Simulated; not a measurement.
# Pb2Ga4O8, r2SCAN: a self-consistent calculation at fixed positions

Program: an electronic-structure code (development build), plane waves with its own PAW datasets. The cell is strained, with displaced atoms. It was generated, and needn't be a real material.

## Input

Lengths are in Å, energies in eV and positions fractional. Keys for the starting density, mixing and convergence are left out.

```yaml
crystal:
  lattice:
    - [-8.543693, 0.005002, 0.071987]
    - [-0.043822, 0.056548, 5.221536]
    - [-0.024659, 4.649253, 2.661813]
  atoms:
    - { symbol: Pb, position: [0.749992, 0.983107, 0.038527] }
    - { symbol: Pb, position: [0.246024, 0.036481, 0.968423] }
    - { symbol: Ga, position: [0.938829, 0.276654, 0.359251] }
    - { symbol: Ga, position: [0.04413, 0.654414, 0.653476] }
    - { symbol: Ga, position: [0.5543, 0.319566, 0.315316] }
    - { symbol: Ga, position: [0.454431, 0.616858, 0.663886] }
    - { symbol: O, position: [0.944268, 0.6512, 0.362471] }
    - { symbol: O, position: [0.054861, 0.99151, 0.621988] }
    - { symbol: O, position: [0.54589, 0.639979, 0.354629] }
    - { symbol: O, position: [0.449482, 0.998526, 0.62376] }
    - { symbol: O, position: [0.988101, 0.353562, 0.993835] }
    - { symbol: O, position: [0.494606, 0.349028, 0.00396] }
    - { symbol: O, position: [0.75174, 0.116858, 0.396429] }
    - { symbol: O, position: [0.251905, 0.541912, 0.592281] }
kpoints:
  mp_grid: { grid: [2, 4, 4], shift: [0.5, 0.0, 0.5] }
magnetization:
  spin_polarized: false
scf:
  occupations: { method: fermi_dirac }
  lower_state_search: "off"
hamiltonian:
  pseudopotentials: { kind: paw }
  xc: r2scan
basis:
  ecutwfc: 500
```

## Result

- Free energy: -43554.7246 eV per cell, -3111.0518 eV per atom (its zero depends on the PAW datasets)
- Energy extrapolated to zero smearing: -43554.7246 eV per cell
- Valence electrons: 128
- k-points at the start of the run: 16
- Spin: not polarised

Electrons near each atom are the smooth valence density's integral over a sphere (radii in Å: Pb 1.40, Ga 1.40, O 0.95). The spheres may overlap, only waves up to 11 Å⁻¹ are summed, and the values aren't ionic charges.

| Atom | Electrons |
|---|---|
| Pb 1 | 11.82 |
| Pb 2 | 11.75 |
| Ga 3 | 13.59 |
| Ga 4 | 13.96 |
| Ga 5 | 13.76 |
| Ga 6 | 13.89 |
| O 7 | 5.75 |
| O 8 | 5.91 |
| O 9 | 5.82 |
| O 10 | 5.71 |
| O 11 | 5.80 |
| O 12 | 5.97 |
| O 13 | 5.79 |
| O 14 | 5.74 |

Long-wave Fourier components of the smooth valence density, as the integral over the cell of the density times exp(-iG·r), in electrons:

| h k l | d, Å | Re | Im |
|---|---|---|---|
| 1 0 0 | 8.543 | -0.04 | 1.93 |
| 0 0 1 | 4.620 | -15.4 | -1.60 |
| 0 1 1 | 4.588 | -4.92 | -11.4 |
| 0 1 0 | 4.503 | -3.52 | -7.41 |
| 2 0 0 | 4.271 | 30.5 | 2.07 |
| 1 1 1 | 4.068 | -13.2 | -6.92 |
| 1 0 1 | 4.065 | 23.3 | 1.67 |
| 1 0 -1 | 4.062 | -28.5 | -1.56 |
| 1 -1 -1 | 4.017 | 10.3 | -5.75 |
| 1 1 0 | 4.007 | 15.2 | 6.53 |
| 1 -1 0 | 3.961 | -5.88 | 4.00 |
| 2 1 1 | 3.150 | -29.7 | -2.78 |
| 2 0 1 | 3.138 | -23.7 | 0.06 |
| 2 0 -1 | 3.135 | -23.3 | -2.69 |

This state isn't known to be the ground state.
